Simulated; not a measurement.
# NH3, PBE: a self-consistent calculation at fixed positions

Program: an electronic-structure code (development build), plane waves with its own PAW datasets. The system is an isolated atom, molecule or cluster in a periodic box.

## Input

Lengths are in Å, energies in eV and positions fractional. Keys for the starting density, mixing and convergence are left out.

```yaml
crystal:
  lattice:
    - [8.918374, 0.0, 0.0]
    - [0.0, 8.574256, 0.0]
    - [0.0, 0.0, 8.794849]
  atoms:
    - { symbol: "N", position: [0.529474639, 0.542823612, 0.523865368] }
    - { symbol: H, position: [0.417362647, 0.565887014, 0.498249872] }
    - { symbol: H, position: [0.527767472, 0.434112986, 0.576775441] }
    - { symbol: H, position: [0.582637353, 0.515623266, 0.423224559] }
kpoints:
  mp_grid: { grid: [1, 1, 1], shift: [0.0, 0.0, 0.0] }
magnetization:
  spin_polarized: false
scf:
  occupations: { method: fixed }
  lower_state_search: "off"
hamiltonian:
  pseudopotentials: { kind: paw }
  xc: pbe
basis:
  ecutwfc: 420
```

## Result

- Free energy: -432.6082 eV per cell, -108.1521 eV per atom (its zero depends on the PAW datasets)
- Valence electrons: 8
- k-points at the start of the run: 1
- Spin: not polarised

Electrons near each atom are the smooth valence density's integral over a sphere (radii in Å: N 1.02, H 0.66). The spheres may overlap, only waves up to 11 Å⁻¹ are summed, and the values aren't ionic charges.

| Atom | Electrons |
|---|---|
| N 1 | 5.37 |
| H 2 | 0.92 |
| H 3 | 0.92 |
| H 4 | 0.94 |

Long-wave Fourier components of the smooth valence density, as its integral over the cell times exp(-iG·r), in electrons:

| h k l | d, Å | Re | Im |
|---|---|---|---|
| 1 0 0 | 8.918 | -7.29 | 1.13 |
| 0 0 1 | 8.795 | -7.34 | 0.81 |
| 0 1 0 | 8.574 | -7.20 | 1.50 |
| 1 0 1 | 6.262 | 6.63 | -1.78 |
| 1 0 -1 | 6.262 | 6.77 | -0.22 |
| 1 1 0 | 6.181 | 6.44 | -2.38 |
| 1 -1 0 | 6.181 | 6.72 | 0.32 |
| 0 1 1 | 6.139 | 6.53 | -2.11 |
| 0 1 -1 | 6.139 | 6.71 | -0.72 |
| 1 1 1 | 5.057 | -5.80 | 2.86 |
| 1 1 -1 | 5.057 | -6.06 | 1.54 |
| 1 -1 1 | 5.057 | -6.20 | 0.33 |
| 1 -1 -1 | 5.057 | -6.16 | -1.05 |
| 2 0 0 | 4.459 | 5.53 | -1.88 |

This state isn't known to be the ground state.
